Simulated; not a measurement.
# Cl8Sm4, r2SCAN: a self-consistent calculation at fixed positions

Program: an electronic-structure code (development build), plane waves with its own PAW datasets. The cell matches entry 1530414 of the Crystallography Open Database, at 0.984 times its volume per atom.

## Input

Lengths are in Å, energies in eV and positions fractional. Keys for the starting density, mixing and convergence are left out.

```yaml
crystal:
  lattice:
    - [8.96184314, 0.0, 0.0]
    - [0.0, 7.52241734, 0.0]
    - [0.0, 0.0, 4.48340848]
  atoms:
    - { symbol: Cl, position: [0.832, 0.0245, 0.25], spin: 0.0 }
    - { symbol: Cl, position: [0.168, 0.9755, 0.75], spin: 0.0 }
    - { symbol: Cl, position: [0.332, 0.4755, 0.75], spin: 0.0 }
    - { symbol: Cl, position: [0.668, 0.5245, 0.25], spin: 0.0 }
    - { symbol: Cl, position: [0.4288, 0.1439, 0.25], spin: 0.0 }
    - { symbol: Cl, position: [0.5712, 0.8561, 0.75], spin: 0.0 }
    - { symbol: Cl, position: [0.9288, 0.3561, 0.75], spin: 0.0 }
    - { symbol: Cl, position: [0.0712, 0.6439, 0.25], spin: 0.0 }
    - { symbol: Sm, position: [0.11607, 0.24978, 0.25], spin: 5.0 }
    - { symbol: Sm, position: [0.88393, 0.75022, 0.75], spin: 5.0 }
    - { symbol: Sm, position: [0.61607, 0.25022, 0.75], spin: 5.0 }
    - { symbol: Sm, position: [0.38393, 0.74978, 0.25], spin: 5.0 }
kpoints:
  mp_grid: { grid: [2, 3, 4], shift: [0.0, 0.5, 0.0] }
magnetization:
  spin_polarized: true
scf:
  occupations: { method: methfessel_paxton, width: 0.0115 }
hamiltonian:
  pseudopotentials: { kind: paw }
  xc: r2scan
basis:
  ecutwfc: 500
```

## Result

- Free energy: -41733.6533 eV per cell, -3477.8044 eV per atom (its zero depends on the PAW datasets)
- Energy extrapolated to zero smearing: -41733.6533 eV per cell
- Valence electrons: 120
- k-points at the start of the run: 12
- Spin: collinear
- Total spin moment of the cell: about 24.0 μB

Electrons near each atom are the smooth valence density's integral over a sphere (radii in Å: Cl 1.28, Sm 1.40). The spheres may overlap, only waves up to 11 Å⁻¹ are summed, and the values aren't ionic charges. The spin moments are the program's own, from other spheres that don't overlap.

| Atom | Electrons | Spin moment, μB |
|---|---|---|
| Cl 1 | 6.25 | -0.02 |
| Cl 2 | 6.25 | -0.02 |
| Cl 3 | 6.25 | -0.02 |
| Cl 4 | 6.25 | -0.02 |
| Cl 5 | 6.31 | -0.02 |
| Cl 6 | 6.31 | -0.02 |
| Cl 7 | 6.31 | -0.02 |
| Cl 8 | 6.31 | -0.02 |
| Sm 9 | 13.73 | 5.86 |
| Sm 10 | 13.73 | 5.86 |
| Sm 11 | 13.73 | 5.86 |
| Sm 12 | 13.73 | 5.86 |

Long-wave Fourier components of the smooth valence density, as its integral over the cell times exp(-iG·r), in electrons:

| h k l | d, Å | Re | Im |
|---|---|---|---|
| 1 1 0 | 5.762 | -1.61 | 0.00 |
| 1 -1 0 | 5.762 | -1.61 | 0.00 |
| 2 0 0 | 4.481 | 7.70 | 0.00 |
| 1 0 1 | 4.010 | -20.8 | 0.00 |
| 1 0 -1 | 4.010 | 20.8 | 0.00 |
| 2 1 0 | 3.850 | -28.6 | 0.00 |
| 2 -1 0 | 3.850 | 28.6 | 0.00 |
| 0 2 0 | 3.761 | -29.1 | 0.00 |
| 1 1 1 | 3.538 | -19.2 | 0.00 |
| 1 1 -1 | 3.538 | 19.2 | 0.00 |
| 1 -1 1 | 3.538 | 19.2 | 0.00 |
| 1 -1 -1 | 3.538 | -19.2 | 0.00 |
| 1 2 0 | 3.468 | -2.84 | 0.00 |
| 1 -2 0 | 3.468 | 2.84 | 0.00 |

This state isn't known to be the ground state. An open f shell has many self-consistent states, and a run often ends in a higher one.
